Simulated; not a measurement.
# Ti3Al6, r2SCAN: a self-consistent calculation at fixed positions

Program: an electronic-structure code (development build), plane waves with its own PAW datasets. The cell is a known structure type with other elements put in, at an estimated volume. It was generated, and needn't be a real material.

## Input

Lengths are in Å, energies in eV and positions fractional. Keys for the starting density, mixing and convergence are left out.

```yaml
crystal:
  lattice:
    - [4.743647, 0.0, 0.0]
    - [-2.371824, 4.108123, 0.0]
    - [0.0, 0.0, 6.607716]
  atoms:
    - { symbol: Ti, position: [0.5, 0.5, 0.1667] }
    - { symbol: Ti, position: [0.0, 0.5, 0.83337] }
    - { symbol: Ti, position: [0.5, 0.0, 0.50003] }
    - { symbol: Al, position: [0.8382, 0.1618, 0.1667] }
    - { symbol: Al, position: [0.6764, 0.8382, 0.83337] }
    - { symbol: Al, position: [0.8382, 0.6764, 0.50003] }
    - { symbol: Al, position: [0.1618, 0.8382, 0.1667] }
    - { symbol: Al, position: [0.3236, 0.1618, 0.83337] }
    - { symbol: Al, position: [0.1618, 0.3236, 0.50003] }
kpoints:
  mp_grid: { grid: [5, 5, 3], shift: [0.0, 0.0, 0.5] }
magnetization:
  spin_polarized: false
scf:
  occupations: { method: fermi_dirac }
  lower_state_search: "off"
hamiltonian:
  pseudopotentials: { kind: paw }
  xc: r2scan
basis:
  ecutwfc: 500
```

## Result

- Free energy: -10755.5571 eV per cell, -1195.0619 eV per atom (its zero depends on the PAW datasets)
- Energy extrapolated to zero smearing: -10755.3699 eV per cell
- Valence electrons: 54
- k-points at the start of the run: 10
- Spin: not polarised

Electrons near each atom are the smooth valence density's integral over a sphere (radii in Å: Ti 1.40, Al 1.40). The spheres may overlap, only waves up to 11 Å⁻¹ are summed, and the values aren't ionic charges.

| Atom | Electrons |
|---|---|
| Ti 1 | 11.17 |
| Ti 2 | 11.17 |
| Ti 3 | 11.17 |
| Al 4 | 2.51 |
| Al 5 | 2.51 |
| Al 6 | 2.51 |
| Al 7 | 2.51 |
| Al 8 | 2.51 |
| Al 9 | 2.51 |

Long-wave Fourier components of the smooth valence density, as its integral over the cell times exp(-iG·r), in electrons:

| h k l | d, Å | Re | Im |
|---|---|---|---|
| 1 0 0 | 4.108 | -7.50 | 0.00 |
| 0 1 0 | 4.108 | -7.50 | 0.00 |
| 1 -1 0 | 4.108 | -7.50 | 0.00 |
| 1 0 1 | 3.489 | 7.32 | 12.7 |
| 1 0 -1 | 3.489 | 7.32 | -12.7 |
| 0 1 1 | 3.489 | -14.6 | 0.00 |
| 0 1 -1 | 3.489 | -14.6 | 0.00 |
| 1 -1 1 | 3.489 | 7.31 | -12.7 |
| 1 -1 -1 | 3.489 | 7.31 | 12.7 |
| 0 1 2 | 2.575 | 12.2 | -0.01 |
| 0 1 -2 | 2.575 | 12.2 | 0.01 |
| 1 0 2 | 2.575 | -6.11 | 10.6 |
| 1 0 -2 | 2.575 | -6.11 | -10.6 |
| 1 -1 2 | 2.575 | -6.12 | -10.6 |

This state isn't known to be the ground state.
